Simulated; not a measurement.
# Zn7TlCl4F4, PBE: a self-consistent calculation at fixed positions

Program: an electronic-structure code (development build), plane waves with its own PAW datasets. The cell is a crystal's, with a point defect. It was generated, and needn't be a real material.

## Input

Lengths are in Å, energies in eV and positions fractional. Keys for the starting density, mixing and convergence are left out.

```yaml
crystal:
  lattice:
    - [6.188457, 0.035187, 0.017262]
    - [0.042395, 7.492856, 0.027912]
    - [0.016708, 0.022423, 6.088354]
  atoms:
    - { symbol: Zn, position: [0.378617, 0.329654, 0.6795] }
    - { symbol: Tl, position: [0.616705, 0.682132, 0.178202] }
    - { symbol: Zn, position: [0.112826, 0.822864, 0.172426] }
    - { symbol: Zn, position: [0.872968, 0.175412, 0.677372] }
    - { symbol: Zn, position: [0.034428, 0.450651, 0.316394] }
    - { symbol: Zn, position: [0.966428, 0.557773, 0.823371] }
    - { symbol: Zn, position: [0.466711, 0.939548, 0.824095] }
    - { symbol: Zn, position: [0.531739, 0.0553, 0.321939] }
    - { symbol: Cl, position: [0.582145, 0.618795, 0.620836] }
    - { symbol: Cl, position: [0.414516, 0.37221, 0.129565] }
    - { symbol: Cl, position: [0.919832, 0.118358, 0.114941] }
    - { symbol: Cl, position: [0.087595, 0.882223, 0.627758] }
    - { symbol: F, position: [0.074483, 0.372979, 0.628367] }
    - { symbol: F, position: [0.921863, 0.626089, 0.128571] }
    - { symbol: F, position: [0.417946, 0.87463, 0.116856] }
    - { symbol: F, position: [0.568821, 0.128553, 0.630321] }
kpoints:
  mp_grid: { grid: [3, 3, 3], shift: [0.0, 0.5, 0.0] }
magnetization:
  spin_polarized: false
scf:
  occupations: { method: fermi_dirac }
  lower_state_search: "off"
hamiltonian:
  pseudopotentials: { kind: paw }
  xc: pbe
basis:
  ecutwfc: 420
```

## Result

- Free energy: -42220.9014 eV per cell, -2638.8063 eV per atom (its zero depends on the PAW datasets)
- Energy extrapolated to zero smearing: -42220.8273 eV per cell
- Valence electrons: 153
- k-points at the start of the run: 14
- Spin: not polarised

Electrons near each atom are the smooth valence density's integral over a sphere (radii in Å: Zn 1.40, Tl 1.40, Cl 1.28, F 0.96). The spheres may overlap, only waves up to 11 Å⁻¹ are summed, and the values aren't ionic charges.

| Atom | Electrons |
|---|---|
| Zn 1 | 11.39 |
| Tl 2 | 11.81 |
| Zn 3 | 11.39 |
| Zn 4 | 11.32 |
| Zn 5 | 11.42 |
| Zn 6 | 11.38 |
| Zn 7 | 11.50 |
| Zn 8 | 11.31 |
| Cl 9 | 6.20 |
| Cl 10 | 6.20 |
| Cl 11 | 6.18 |
| Cl 12 | 6.17 |
| F 13 | 6.78 |
| F 14 | 6.89 |
| F 15 | 6.90 |
| F 16 | 6.79 |

Long-wave Fourier components of the smooth valence density, as its integral over the cell times exp(-iG·r), in electrons:

| h k l | d, Å | Re | Im |
|---|---|---|---|
| 0 1 0 | 7.492 | -0.10 | 1.26 |
| 1 0 0 | 6.188 | -0.28 | -0.29 |
| 0 0 1 | 6.088 | 1.44 | 0.29 |
| 1 1 0 | 4.798 | -26.1 | 1.16 |
| 1 -1 0 | 4.745 | -26.4 | -0.42 |
| 0 1 1 | 4.742 | 23.0 | 24.0 |
| 0 1 -1 | 4.708 | -21.1 | 23.9 |
| 1 0 1 | 4.352 | 0.78 | -1.30 |
| 1 0 -1 | 4.328 | 1.44 | 0.34 |
| 1 1 1 | 3.785 | -3.37 | -7.44 |
| 1 1 -1 | 3.752 | 2.85 | -9.74 |
| 0 2 0 | 3.746 | 7.17 | 1.04 |
| 1 -1 -1 | 3.743 | 4.39 | -9.09 |
| 1 -1 1 | 3.742 | -6.06 | -8.36 |

This state isn't known to be the ground state.
